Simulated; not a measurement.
# P4Co4Hf4, a composed functional: a self-consistent calculation at fixed positions

Program: an electronic-structure code (development build), plane waves with its own PAW datasets. The cell is a crystal's, with a point defect. It was generated, and needn't be a real material.

## Input

Lengths are in Å, energies in eV and positions fractional. Keys for the starting density, mixing and convergence are left out.

```yaml
crystal:
  lattice:
    - [5.712507, 3.236217, 0.029934]
    - [-3.788741, 6.438492, -0.015331]
    - [1.939552, 3.230979, 5.878088]
  atoms:
    - { symbol: P, position: [0.036493, 0.187239, 0.242694] }
    - { symbol: P, position: [0.026771, 0.731499, 0.223619] }
    - { symbol: P, position: [0.568419, 0.935108, 0.230009] }
    - { symbol: P, position: [0.570137, 0.441939, 0.219899] }
    - { symbol: Co, position: [0.351209, 0.83908, 0.632237] }
    - { symbol: Co, position: [0.325993, 0.312813, 0.691089] }
    - { symbol: Hf, position: [0.88613, 0.066775, 0.607966] }
    - { symbol: Co, position: [0.903672, 0.604918, 0.611186] }
    - { symbol: Co, position: [0.000518, 0.002671, 0.00843] }
    - { symbol: Hf, position: [0.029726, 0.534455, 0.983421] }
    - { symbol: Hf, position: [0.463784, 0.755412, 0.020099] }
    - { symbol: Hf, position: [0.52706, 0.285499, 0.977486] }
kpoints:
  mp_grid: { grid: [3, 3, 3], shift: [0.0, 0.5, 0.0] }
magnetization:
  spin_polarized: false
scf:
  occupations: { method: fermi_dirac }
  lower_state_search: "off"
hamiltonian:
  pseudopotentials: { kind: paw }
  xc: { exchange: { rpbe: 0.31, pbe: 0.69 }, correlation: pbe }
basis:
  ecutwfc: 420
```

## Result

- Free energy: -86431.3475 eV per cell, -7202.6123 eV per atom (its zero depends on the PAW datasets)
- Energy extrapolated to zero smearing: -86431.0226 eV per cell
- Valence electrons: 192
- k-points at the start of the run: 14
- Spin: not polarised

Electrons near each atom are the smooth valence density's integral over a sphere (radii in Å: P 1.39, Co 1.39, Hf 1.40). The spheres may overlap, only waves up to 11 Å⁻¹ are summed, and the values aren't ionic charges.

| Atom | Electrons |
|---|---|
| P 1 | 4.89 |
| P 2 | 4.73 |
| P 3 | 4.47 |
| P 4 | 4.58 |
| Co 5 | 16.15 |
| Co 6 | 16.03 |
| Hf 7 | 23.94 |
| Co 8 | 16.14 |
| Co 9 | 16.43 |
| Hf 10 | 23.83 |
| Hf 11 | 23.88 |
| Hf 12 | 23.81 |

Long-wave Fourier components of the smooth valence density, as the integral over the cell of the density times exp(-iG·r), in electrons:

| h k l | d, Å | Re | Im |
|---|---|---|---|
| 0 1 0 | 7.126 | 0.72 | 4.81 |
| 0 0 1 | 5.867 | 39.9 | 36.9 |
| 1 0 1 | 5.752 | -13.2 | -4.10 |
| 1 0 0 | 5.706 | 7.33 | -6.32 |
| 0 1 1 | 5.391 | -11.9 | 2.51 |
| 1 -1 0 | 4.854 | -5.47 | 3.70 |
| 1 1 1 | 4.792 | -8.66 | 2.50 |
| 1 -1 1 | 4.214 | -6.66 | -3.56 |
| 1 1 0 | 4.139 | 9.28 | 10.7 |
| 0 1 -1 | 3.981 | -26.1 | 0.79 |
| 0 2 0 | 3.563 | -5.39 | -3.42 |
| 0 2 1 | 3.555 | -9.97 | 9.53 |
| 1 -1 -1 | 3.396 | -10.5 | -7.40 |
| 1 1 2 | 3.394 | 4.03 | -6.82 |

This state isn't known to be the ground state. Spin polarisation was switched off, and a magnetic state may lie much lower.
